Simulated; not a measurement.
# Ge, r2SCAN: a self-consistent calculation at fixed positions

Program: an electronic-structure code (development build), plane waves with its own PAW datasets. The cell is a known structure type with other elements put in, then strained and with its atoms displaced. It was generated, and needn't be a real material.

## Input

Lengths are in Å, energies in eV and positions fractional. Keys for the starting density, mixing and convergence are left out.

```yaml
crystal:
  lattice:
    - [-2.040881, 2.043041, 2.058412]
    - [2.043615, -2.002986, 2.021092]
    - [2.027457, 1.989563, -2.018357]
  atoms:
    - { symbol: Ge, position: [0.982207, 0.976184, 0.002654] }
kpoints:
  mp_grid: { grid: [6, 6, 6], shift: [0.5, 0.0, 0.0] }
magnetization:
  spin_polarized: false
scf:
  occupations: { method: fermi_dirac, width: 0.0136 }
  lower_state_search: "off"
hamiltonian:
  pseudopotentials: { kind: paw }
  xc: r2scan
basis:
  ecutwfc: 500
```

## Result

- Free energy: -4301.4487 eV per cell, -4301.4487 eV per atom (its zero depends on the PAW datasets)
- Energy extrapolated to zero smearing: -4301.4485 eV per cell
- Valence electrons: 14
- k-points at the start of the run: 108
- Spin: not polarised

Electrons near each atom are the smooth valence density's integral over a sphere (radii in Å: Ge 1.40). The spheres may overlap, only waves up to 11 Å⁻¹ are summed, and the values aren't ionic charges.

| Atom | Electrons |
|---|---|
| Ge 1 | 12.26 |

Long-wave Fourier components of the smooth valence density, as its integral over the cell times exp(-iG·r), in electrons:

| h k l | d, Å | Re | Im |
|---|---|---|---|
| 1 0 0 | 2.896 | 9.29 | 1.04 |
| 0 1 0 | 2.884 | 9.22 | 1.39 |
| 1 0 -1 | 2.879 | 9.23 | 1.19 |
| 1 -1 0 | 2.874 | 9.30 | -0.35 |
| 0 0 1 | 2.855 | 9.27 | -0.15 |
| 0 1 -1 | 2.840 | 9.11 | 1.53 |
| 1 1 -1 | 2.039 | 7.13 | 2.04 |
| 1 -1 -1 | 2.035 | 7.40 | -0.16 |
| 1 -1 1 | 2.016 | 7.35 | -0.40 |
| 2 0 -1 | 1.674 | 6.13 | 1.50 |
| 1 1 0 | 1.671 | 6.09 | 1.63 |
| 2 -1 -1 | 1.668 | 6.26 | 0.57 |
| 2 -1 0 | 1.666 | 6.27 | 0.46 |
| 0 1 1 | 1.662 | 6.21 | 0.83 |

This state isn't known to be the ground state.
